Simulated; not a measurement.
# Yb3Pd3Tl3, PBE: a self-consistent calculation at fixed positions

Program: an electronic-structure code (development build), plane waves with its own PAW datasets. The cell is strained, with displaced atoms. It was generated, and needn't be a real material.

## Input

Lengths are in Å, energies in eV and positions fractional. Keys for the starting density, mixing and convergence are left out.

```yaml
crystal:
  lattice:
    - [4.084117, 6.988344, 0.063882]
    - [-3.84953, 6.852905, 0.001198]
    - [0.031663, 0.018979, 3.926766]
  atoms:
    - { symbol: Yb, position: [0.588851, 0.411155, 0.49482] }
    - { symbol: Yb, position: [0.415057, 0.995653, 0.488675] }
    - { symbol: Yb, position: [0.994338, 0.586484, 0.494919] }
    - { symbol: Pd, position: [0.002952, 0.000203, 0.505163] }
    - { symbol: Pd, position: [0.326304, 0.338264, 0.983255] }
    - { symbol: Pd, position: [0.672075, 0.664993, 0.003396] }
    - { symbol: Tl, position: [0.250206, 0.752394, 0.019364] }
    - { symbol: Tl, position: [0.758502, 0.997351, 0.024943] }
    - { symbol: Tl, position: [0.994864, 0.243441, 0.985635] }
kpoints:
  mp_grid: { grid: [3, 3, 5], shift: [0.5, 0.0, 0.5] }
magnetization:
  spin_polarized: false
scf:
  occupations: { method: fermi_dirac }
  lower_state_search: "off"
hamiltonian:
  pseudopotentials: { kind: paw }
  xc: pbe
basis:
  ecutwfc: 420
```

## Result

- Free energy: -96641.1057 eV per cell, -10737.9006 eV per atom (its zero depends on the PAW datasets)
- Energy extrapolated to zero smearing: -96640.9092 eV per cell
- Valence electrons: 165
- k-points at the start of the run: 23
- Spin: not polarised

Electrons near each atom are the smooth valence density's integral over a sphere (radii in Å: Yb 1.40, Pd 1.40, Tl 1.40). The spheres may overlap, only waves up to 11 Å⁻¹ are summed, and the values aren't ionic charges.

| Atom | Electrons |
|---|---|
| Yb 1 | 21.97 |
| Yb 2 | 21.96 |
| Yb 3 | 21.97 |
| Pd 4 | 17.39 |
| Pd 5 | 17.21 |
| Pd 6 | 17.24 |
| Tl 7 | 11.38 |
| Tl 8 | 11.37 |
| Tl 9 | 11.40 |

Long-wave Fourier components of the smooth valence density, as its integral over the cell times exp(-iG·r), in electrons:

| h k l | d, Å | Re | Im |
|---|---|---|---|
| 1 0 0 | 6.982 | -2.51 | 1.21 |
| 1 1 0 | 6.917 | -3.74 | -1.41 |
| 0 1 0 | 6.781 | -4.08 | 0.67 |
| 2 1 0 | 4.046 | 9.75 | 17.9 |
| 1 -1 0 | 3.965 | 9.68 | -18.6 |
| 1 2 0 | 3.929 | 11.2 | -20.8 |
| 0 0 1 | 3.926 | -16.1 | -2.58 |
| 2 0 0 | 3.491 | 24.4 | 1.62 |
| 2 2 0 | 3.459 | 27.7 | -0.32 |
| 1 0 1 | 3.450 | -2.71 | 1.01 |
| 1 1 1 | 3.428 | -4.61 | 0.78 |
| 0 1 -1 | 3.411 | -8.55 | 1.71 |
| 1 1 -1 | 3.401 | -4.86 | 0.97 |
| 1 0 -1 | 3.396 | -5.46 | -2.14 |

This state isn't known to be the ground state.
